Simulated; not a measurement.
# Sm2Pt6, PBE: a self-consistent calculation at fixed positions

Program: an electronic-structure code (development build), plane waves with its own PAW datasets. The cell matches entry 2310230 of the Crystallography Open Database, at 1.012 times its volume per atom.

## Input

Lengths are in Å, energies in eV and positions fractional. Keys for the starting density, mixing and convergence are left out.

```yaml
crystal:
  lattice:
    - [4.07969449, 4.07969449, 0.0]
    - [0.0, 4.07969449, 4.07969449]
    - [4.07969449, 0.0, 4.07969449]
  atoms:
    - { symbol: Sm, position: [0.0, 0.0, 0.0], spin: 5.0 }
    - { symbol: Sm, position: [0.5, 0.5, 0.5], spin: 5.0 }
    - { symbol: Pt, position: [0.0, 0.5, 0.0] }
    - { symbol: Pt, position: [0.5, 0.0, 0.5] }
    - { symbol: Pt, position: [0.0, 0.0, 0.5] }
    - { symbol: Pt, position: [0.5, 0.5, 0.0] }
    - { symbol: Pt, position: [0.0, 0.5, 0.5] }
    - { symbol: Pt, position: [0.5, 0.0, 0.0] }
kpoints:
  mp_grid: { grid: [4, 4, 4], shift: [0.0, 0.0, 0.0] }
magnetization:
  spin_polarized: true
scf:
  occupations: { method: fermi_dirac }
hamiltonian:
  pseudopotentials: { kind: paw }
  xc: pbe
basis:
  ecutwfc: 420
```

## Result

- Free energy: -91632.7368 eV per cell, -11454.0921 eV per atom (its zero depends on the PAW datasets)
- Energy extrapolated to zero smearing: -91632.4749 eV per cell
- Valence electrons: 140
- k-points at the start of the run: 36 (the crystal's symmetry wasn't imposed)
- Spin: collinear
- Total spin moment of the cell: about 10.0 μB

Electrons near each atom are the smooth valence density's integral over a sphere (radii in Å: Sm 1.40, Pt 1.40). The spheres may overlap, only waves up to 11 Å⁻¹ are summed, and the values aren't ionic charges. The spin moments are the program's own, from other spheres that don't overlap.

| Atom | Electrons | Spin moment, μB |
|---|---|---|
| Sm 1 | 14.05 | 5.16 |
| Sm 2 | 14.05 | 5.16 |
| Pt 3 | 17.05 | -0.09 |
| Pt 4 | 17.05 | -0.09 |
| Pt 5 | 17.05 | -0.09 |
| Pt 6 | 17.05 | -0.09 |
| Pt 7 | 17.05 | -0.09 |
| Pt 8 | 17.05 | -0.09 |

Long-wave Fourier components of the smooth valence density, as its integral over the cell times exp(-iG·r), in electrons:

| h k l | d, Å | Re | Im |
|---|---|---|---|
| 0 1 1 | 4.080 | -4.82 | 0.00 |
| 1 0 1 | 4.080 | -4.82 | 0.00 |
| 1 1 0 | 4.080 | -4.82 | 0.00 |
| 1 2 1 | 2.885 | -4.23 | 0.00 |
| 2 1 1 | 2.885 | -4.23 | 0.00 |
| 0 1 -1 | 2.885 | -4.23 | 0.00 |
| 1 0 -1 | 2.885 | -4.23 | 0.00 |
| 1 1 2 | 2.885 | -4.23 | 0.00 |
| 1 -1 0 | 2.885 | -4.23 | 0.00 |
| 0 0 2 | 2.355 | 62.3 | 0.00 |
| 0 2 0 | 2.355 | 62.3 | 0.00 |
| 2 0 0 | 2.355 | 62.3 | 0.00 |
| 2 2 2 | 2.355 | 62.3 | 0.00 |
| 0 2 2 | 2.040 | 50.0 | 0.00 |

This state isn't known to be the ground state. An open f shell has many self-consistent states, and a run often ends in a higher one.
